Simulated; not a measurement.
# RuS2Co, a composed functional: a self-consistent calculation at fixed positions

Program: an electronic-structure code (development build), plane waves with its own PAW datasets. The cell is a known structure type with other elements put in, at an estimated volume. It was generated, and needn't be a real material.

## Input

Lengths are in Å, energies in eV and positions fractional. Keys for the starting density, mixing and convergence are left out.

```yaml
crystal:
  lattice:
    - [3.24309112, 0.0, 0.0]
    - [-1.62154605, 2.80860182, 0.0]
    - [-1.62154605, 0.93619763, 6.69762561]
  atoms:
    - { symbol: Ru, position: [0.1667, 0.8333, 0.5001] }
    - { symbol: S, position: [0.39, 0.61, 0.17] }
    - { symbol: Co, position: [0.0, 0.0, 0.0] }
    - { symbol: S, position: [0.61, 0.39, 0.83] }
kpoints:
  mp_grid: { grid: [6, 6, 3], shift: [0.5, 0.5, 0.5] }
magnetization:
  spin_polarized: false
scf:
  occupations: { method: methfessel_paxton, width: 0.0124 }
  lower_state_search: "off"
hamiltonian:
  pseudopotentials: { kind: paw }
  xc: { exchange: r2scan, correlation: pbe }
basis:
  ecutwfc: 500
```

## Result

- Free energy: -12831.3252 eV per cell, -3207.8313 eV per atom (its zero depends on the PAW datasets)
- Energy extrapolated to zero smearing: -12831.3252 eV per cell
- Valence electrons: 45
- k-points at the start of the run: 33
- Spin: not polarised

Electrons near each atom are the smooth valence density's integral over a sphere (radii in Å: Ru 1.40, S 1.32, Co 1.39). The spheres may overlap, only waves up to 11 Å⁻¹ are summed, and the values aren't ionic charges.

| Atom | Electrons |
|---|---|
| Ru 1 | 14.58 |
| S 2 | 5.58 |
| Co 3 | 17.75 |
| S 4 | 5.59 |

Long-wave Fourier components of the smooth valence density, as its integral over the cell times exp(-iG·r), in electrons:

| h k l | d, Å | Re | Im |
|---|---|---|---|
| 0 0 1 | 6.698 | 6.44 | 0.02 |
| 0 0 2 | 3.349 | 20.6 | 0.00 |
| 0 1 0 | 2.782 | 13.2 | 7.73 |
| 1 0 0 | 2.782 | 13.2 | -7.73 |
| 1 -1 -1 | 2.782 | 13.1 | 7.74 |
| 1 0 -1 | 2.705 | 8.36 | 7.51 |
| 1 -1 0 | 2.705 | 8.37 | -7.51 |
| 0 1 1 | 2.705 | 8.36 | -7.51 |
| 1 -1 -2 | 2.451 | 4.18 | -6.74 |
| 0 1 -1 | 2.451 | 4.18 | -6.74 |
| 1 0 1 | 2.451 | 4.18 | 6.74 |
| 1 0 -2 | 2.302 | 16.9 | -6.20 |
| 1 -1 1 | 2.302 | 16.9 | 6.21 |
| 0 1 2 | 2.302 | 16.9 | 6.20 |

This state isn't known to be the ground state.
